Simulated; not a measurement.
# F6CrCs2, a composed functional: a self-consistent calculation at fixed positions

Program: an electronic-structure code (development build), plane waves with its own PAW datasets. The cell matches entry 1541456 of the Crystallography Open Database, at 1.046 times its volume per atom.

## Input

Lengths are in Å, energies in eV and positions fractional. Keys for the starting density, mixing and convergence are left out.

```yaml
crystal:
  lattice:
    - [0.0, 4.57871202, 4.57871202]
    - [4.57871202, 0.0, 4.57871202]
    - [4.57871202, 4.57871202, 0.0]
  atoms:
    - { symbol: F, position: [0.808, 0.192, 0.192] }
    - { symbol: F, position: [0.192, 0.808, 0.192] }
    - { symbol: F, position: [0.192, 0.808, 0.808] }
    - { symbol: F, position: [0.808, 0.192, 0.808] }
    - { symbol: F, position: [0.192, 0.192, 0.808] }
    - { symbol: F, position: [0.808, 0.808, 0.192] }
    - { symbol: Cr, position: [0.0, 0.0, 0.0] }
    - { symbol: Cs, position: [0.25, 0.25, 0.25] }
    - { symbol: Cs, position: [0.75, 0.75, 0.75] }
kpoints:
  mp_grid: { grid: [4, 4, 4], shift: [0.0, 0.0, 0.0] }
magnetization:
  spin_polarized: false
scf:
  occupations: { method: cold, width: 0.0284 }
  lower_state_search: "off"
hamiltonian:
  pseudopotentials: { kind: paw }
  xc: { exchange: { rpbe: 0.18, rpw86: 0.82 }, correlation: pbe }
basis:
  ecutwfc: 420
```

## Result

- Free energy: -19725.5780 eV per cell, -2191.7309 eV per atom (its zero depends on the PAW datasets)
- Energy extrapolated to zero smearing: -19725.5752 eV per cell
- Valence electrons: 74
- k-points at the start of the run: 8
- Spin: not polarised

Electrons near each atom are the smooth valence density's integral over a sphere (radii in Å: F 0.96, Cr 1.40, Cs 1.40). The spheres may overlap, only waves up to 11 Å⁻¹ are summed, and the values aren't ionic charges.

| Atom | Electrons |
|---|---|
| F 1 | 6.75 |
| F 2 | 6.75 |
| F 3 | 6.75 |
| F 4 | 6.75 |
| F 5 | 6.75 |
| F 6 | 6.75 |
| Cr 7 | 16.52 |
| Cs 8 | 6.66 |
| Cs 9 | 6.66 |

Long-wave Fourier components of the smooth valence density, as its integral over the cell times exp(-iG·r), in electrons:

| h k l | d, Å | Re | Im |
|---|---|---|---|
| 0 0 1 | 5.287 | 25.7 | 0.00 |
| 0 1 0 | 5.287 | 25.7 | 0.00 |
| 1 0 0 | 5.287 | 25.7 | 0.00 |
| 1 1 1 | 5.287 | 25.7 | 0.00 |
| 0 1 1 | 4.579 | 16.5 | 0.00 |
| 1 0 1 | 4.579 | 16.5 | 0.00 |
| 1 1 0 | 4.579 | 16.5 | 0.00 |
| 0 1 -1 | 3.238 | 10.8 | 0.00 |
| 1 0 -1 | 3.238 | 10.8 | 0.00 |
| 1 1 2 | 3.238 | 10.8 | 0.00 |
| 1 2 1 | 3.238 | 10.8 | 0.00 |
| 1 -1 0 | 3.238 | 10.8 | 0.00 |
| 2 1 1 | 3.238 | 10.8 | 0.00 |
| 1 1 -1 | 2.761 | 6.81 | 0.00 |

This state isn't known to be the ground state.
